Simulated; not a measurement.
# Ta4F6O4, a composed functional: a self-consistent calculation at fixed positions

Program: an electronic-structure code (development build), plane waves with its own PAW datasets. The cell is a known structure type with other elements put in, at an estimated volume. It was generated, and needn't be a real material.

## Input

Lengths are in Å, energies in eV and positions fractional. Keys for the starting density, mixing and convergence are left out.

```yaml
crystal:
  lattice:
    - [0.0, 5.162565, 0.0]
    - [5.70653, 0.0, 0.0]
    - [-2.240399, 2.581283, -6.085325]
  atoms:
    - { symbol: Ta, position: [0.59527, 0.31286, 0.31855] }
    - { symbol: Ta, position: [0.91382, 0.18714, 0.68145] }
    - { symbol: Ta, position: [0.40473, 0.68714, 0.68145] }
    - { symbol: Ta, position: [0.08618, 0.81286, 0.31855] }
    - { symbol: F, position: [0.44814, 0.97005, 0.20542] }
    - { symbol: F, position: [0.65356, 0.52995, 0.79458] }
    - { symbol: F, position: [0.55186, 0.02995, 0.79458] }
    - { symbol: F, position: [0.34644, 0.47005, 0.20542] }
    - { symbol: F, position: [0.8935, 0.25, 0.0] }
    - { symbol: F, position: [0.1065, 0.75, 0.0] }
    - { symbol: O, position: [0.24393, 0.35909, 0.59814] }
    - { symbol: O, position: [0.84207, 0.14091, 0.40186] }
    - { symbol: O, position: [0.75607, 0.64091, 0.40186] }
    - { symbol: O, position: [0.15793, 0.85909, 0.59814] }
kpoints:
  mp_grid: { grid: [4, 4, 3], shift: [0.5, 0.0, 0.5] }
magnetization:
  spin_polarized: false
scf:
  occupations: { method: fermi_dirac }
  lower_state_search: "off"
hamiltonian:
  pseudopotentials: { kind: paw }
  xc: { exchange: pbe, correlation: vwn5 }
basis:
  ecutwfc: 420
```

## Result

- Free energy: -47292.7910 eV per cell, -3378.0565 eV per atom (its zero depends on the PAW datasets)
- Energy extrapolated to zero smearing: -47292.6807 eV per cell
- Valence electrons: 118
- k-points at the start of the run: 24
- Spin: not polarised

Electrons near each atom are the smooth valence density's integral over a sphere (radii in Å: Ta 1.40, F 0.96, O 0.95). The spheres may overlap, only waves up to 11 Å⁻¹ are summed, and the values aren't ionic charges.

| Atom | Electrons |
|---|---|
| Ta 1 | 11.69 |
| Ta 2 | 11.69 |
| Ta 3 | 11.69 |
| Ta 4 | 11.69 |
| F 5 | 6.78 |
| F 6 | 6.78 |
| F 7 | 6.78 |
| F 8 | 6.78 |
| F 9 | 6.78 |
| F 10 | 6.78 |
| O 11 | 5.87 |
| O 12 | 5.87 |
| O 13 | 5.87 |
| O 14 | 5.87 |

Long-wave Fourier components of the smooth valence density, as its integral over the cell times exp(-iG·r), in electrons:

| h k l | d, Å | Re | Im |
|---|---|---|---|
| 0 0 1 | 6.085 | -15.6 | 0.00 |
| 1 0 0 | 4.753 | -2.36 | 0.00 |
| 1 0 1 | 4.753 | -2.36 | 0.00 |
| 1 -1 1 | 3.820 | -30.8 | 0.00 |
| 1 1 0 | 3.820 | 30.8 | 0.00 |
| 1 1 1 | 3.338 | 10.6 | 0.00 |
| 1 -1 0 | 3.338 | -10.6 | 0.00 |
| 1 0 2 | 3.190 | 1.25 | 0.00 |
| 1 0 -1 | 3.190 | 1.25 | 0.00 |
| 1 -1 2 | 3.141 | 21.8 | 0.00 |
| 1 1 -1 | 3.141 | -21.8 | 0.00 |
| 0 0 2 | 3.043 | -18.1 | 0.00 |
| 0 2 -1 | 2.839 | -8.85 | 0.00 |
| 0 2 0 | 2.678 | -10.0 | 0.00 |

This state isn't known to be the ground state.
